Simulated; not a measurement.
# Cd2Au2S4Bi2, r2SCAN: a self-consistent calculation at fixed positions

Program: an electronic-structure code (development build), plane waves with its own PAW datasets. The cell is a known structure type with other elements put in, then strained and with its atoms displaced. It was generated, and needn't be a real material.

## Input

Lengths are in Å, energies in eV and positions fractional. Keys for the starting density, mixing and convergence are left out.

```yaml
crystal:
  lattice:
    - [6.368457, -0.009403, -0.007426]
    - [3.194266, -6.853304, -0.021367]
    - [0.006809, -0.015165, -5.853764]
  atoms:
    - { symbol: Cd, position: [0.76562, 0.002645, 0.496935] }
    - { symbol: Cd, position: [0.235548, 0.001944, 0.490819] }
    - { symbol: Au, position: [0.501912, 0.015524, 0.005559] }
    - { symbol: Au, position: [0.024798, 0.98144, 0.995258] }
    - { symbol: S, position: [0.611787, 0.77807, 0.727723] }
    - { symbol: S, position: [0.88719, 0.212186, 0.724226] }
    - { symbol: S, position: [0.402678, 0.202647, 0.267828] }
    - { symbol: S, position: [0.100772, 0.78323, 0.279486] }
    - { symbol: Bi, position: [0.239679, 0.512407, 0.786669] }
    - { symbol: Bi, position: [0.729189, 0.516308, 0.210797] }
kpoints:
  mp_grid: { grid: [3, 3, 3], shift: [0.5, 0.5, 0.5] }
magnetization:
  spin_polarized: false
scf:
  occupations: { method: fermi_dirac, width: 0.0183 }
  lower_state_search: "off"
hamiltonian:
  pseudopotentials: { kind: paw }
  xc: r2scan
basis:
  ecutwfc: 500
```

## Result

- Free energy: -71306.7167 eV per cell, -7130.6717 eV per atom (its zero depends on the PAW datasets)
- Energy extrapolated to zero smearing: -71306.7141 eV per cell
- Valence electrons: 132
- k-points at the start of the run: 14
- Spin: not polarised

Electrons near each atom are the smooth valence density's integral over a sphere (radii in Å: Cd 1.40, Au 1.40, S 1.32, Bi 1.40). The spheres may overlap, only waves up to 11 Å⁻¹ are summed, and the values aren't ionic charges.

| Atom | Electrons |
|---|---|
| Cd 1 | 18.87 |
| Cd 2 | 18.80 |
| Au 3 | 18.30 |
| Au 4 | 18.18 |
| S 5 | 5.34 |
| S 6 | 5.49 |
| S 7 | 5.84 |
| S 8 | 5.61 |
| Bi 9 | 12.51 |
| Bi 10 | 12.51 |

Long-wave Fourier components of the smooth valence density, as its integral over the cell times exp(-iG·r), in electrons:

| h k l | d, Å | Re | Im |
|---|---|---|---|
| 0 1 0 | 6.848 | 49.6 | 2.30 |
| 0 0 1 | 5.854 | 0.67 | -1.40 |
| 1 1 0 | 5.781 | 3.98 | 1.39 |
| 1 0 0 | 5.768 | 2.24 | -1.82 |
| 0 1 1 | 4.461 | -8.32 | -0.78 |
| 0 1 -1 | 4.438 | -8.53 | 2.74 |
| 1 1 1 | 4.122 | -13.8 | 1.91 |
| 1 0 -1 | 4.109 | -13.2 | -4.86 |
| 1 0 1 | 4.109 | 5.97 | 0.79 |
| 1 1 -1 | 4.104 | 7.45 | -0.20 |
| 1 2 0 | 3.716 | 3.02 | 3.84 |
| 1 -1 0 | 3.705 | 3.00 | -4.99 |
| 0 2 0 | 3.424 | 60.6 | -4.41 |
| 2 1 0 | 3.184 | 24.5 | -1.21 |

This state isn't known to be the ground state.
